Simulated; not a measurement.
# TbBPd3Bi2O4ClEu, PBE: a self-consistent calculation at fixed positions

Program: an electronic-structure code (development build), plane waves with its own PAW datasets. The cell is a stack of two films. It was generated, and needn't be a real material.

## Input

Lengths are in Å, energies in eV and positions fractional. Keys for the starting density, mixing and convergence are left out.

```yaml
crystal:
  lattice:
    - [4.081614, -0.063664, -0.058344]
    - [0.063664, -4.161174, 0.019611]
    - [-0.194339, -0.065323, 13.796931]
  atoms:
    - { symbol: Tb, position: [0.093896, 0.597453, 0.090773] }
    - { symbol: B, position: [0.596901, 0.121625, 0.23682] }
    - { symbol: Pd, position: [0.626501, 0.583298, 0.251213] }
    - { symbol: Pd, position: [0.071099, 0.102742, 0.246744] }
    - { symbol: Pd, position: [0.628771, 0.109279, 0.088889] }
    - { symbol: Bi, position: [0.889757, 0.089787, 0.445597] }
    - { symbol: Bi, position: [0.879455, 0.084175, 0.783023] }
    - { symbol: O, position: [0.360037, 0.147211, 0.517777] }
    - { symbol: O, position: [0.861899, 0.59278, 0.511474] }
    - { symbol: O, position: [0.41106, 0.100883, 0.709321] }
    - { symbol: O, position: [0.837773, 0.609414, 0.707036] }
    - { symbol: Cl, position: [0.347811, 0.602534, 0.921557] }
    - { symbol: Eu, position: [0.326471, 0.570085, 0.615634] }
kpoints:
  mp_grid: { grid: [5, 4, 2], shift: [0.0, 0.0, 0.0] }
magnetization:
  spin_polarized: false
scf:
  occupations: { method: fermi_dirac }
  lower_state_search: "off"
hamiltonian:
  pseudopotentials: { kind: paw }
  xc: pbe
basis:
  ecutwfc: 420
```

## Result

- Free energy: -67920.6377 eV per cell, -5224.6644 eV per atom (its zero depends on the PAW datasets)
- Energy extrapolated to zero smearing: -67919.8181 eV per cell
- Valence electrons: 154
- k-points at the start of the run: 22
- Spin: not polarised

Electrons near each atom are the smooth valence density's integral over a sphere (radii in Å: Tb 1.40, B 1.15, Pd 1.40, Bi 1.40, O 0.95, Cl 1.28, Eu 1.40). The spheres may overlap, only waves up to 11 Å⁻¹ are summed, and the values aren't ionic charges.

| Atom | Electrons |
|---|---|
| Tb 1 | 16.97 |
| B 2 | 3.38 |
| Pd 3 | 17.51 |
| Pd 4 | 17.62 |
| Pd 5 | 17.43 |
| Bi 6 | 12.75 |
| Bi 7 | 12.66 |
| O 8 | 5.66 |
| O 9 | 5.63 |
| O 10 | 5.65 |
| O 11 | 5.63 |
| Cl 12 | 6.22 |
| Eu 13 | 14.79 |

Long-wave Fourier components of the smooth valence density, as its integral over the cell times exp(-iG·r), in electrons:

| h k l | d, Å | Re | Im |
|---|---|---|---|
| 0 0 1 | 13.792 | -0.93 | -21.4 |
| 0 0 2 | 6.896 | -16.5 | -35.1 |
| 0 0 3 | 4.597 | -11.7 | -4.95 |
| 0 1 0 | 4.160 | 1.22 | -7.21 |
| 1 0 0 | 4.079 | 8.38 | 7.78 |
| 0 1 1 | 3.994 | -4.94 | -0.32 |
| 0 1 -1 | 3.971 | 4.37 | 5.90 |
| 1 0 -1 | 3.942 | -10.9 | 5.92 |
| 1 0 1 | 3.881 | 7.10 | -3.36 |
| 0 1 2 | 3.578 | -0.02 | 18.1 |
| 1 0 -2 | 3.556 | 8.91 | -18.2 |
| 0 1 -2 | 3.546 | -11.9 | -11.8 |
| 1 0 2 | 3.468 | -12.3 | -0.13 |
| 0 0 4 | 3.448 | 20.3 | -10.2 |

This state isn't known to be the ground state.
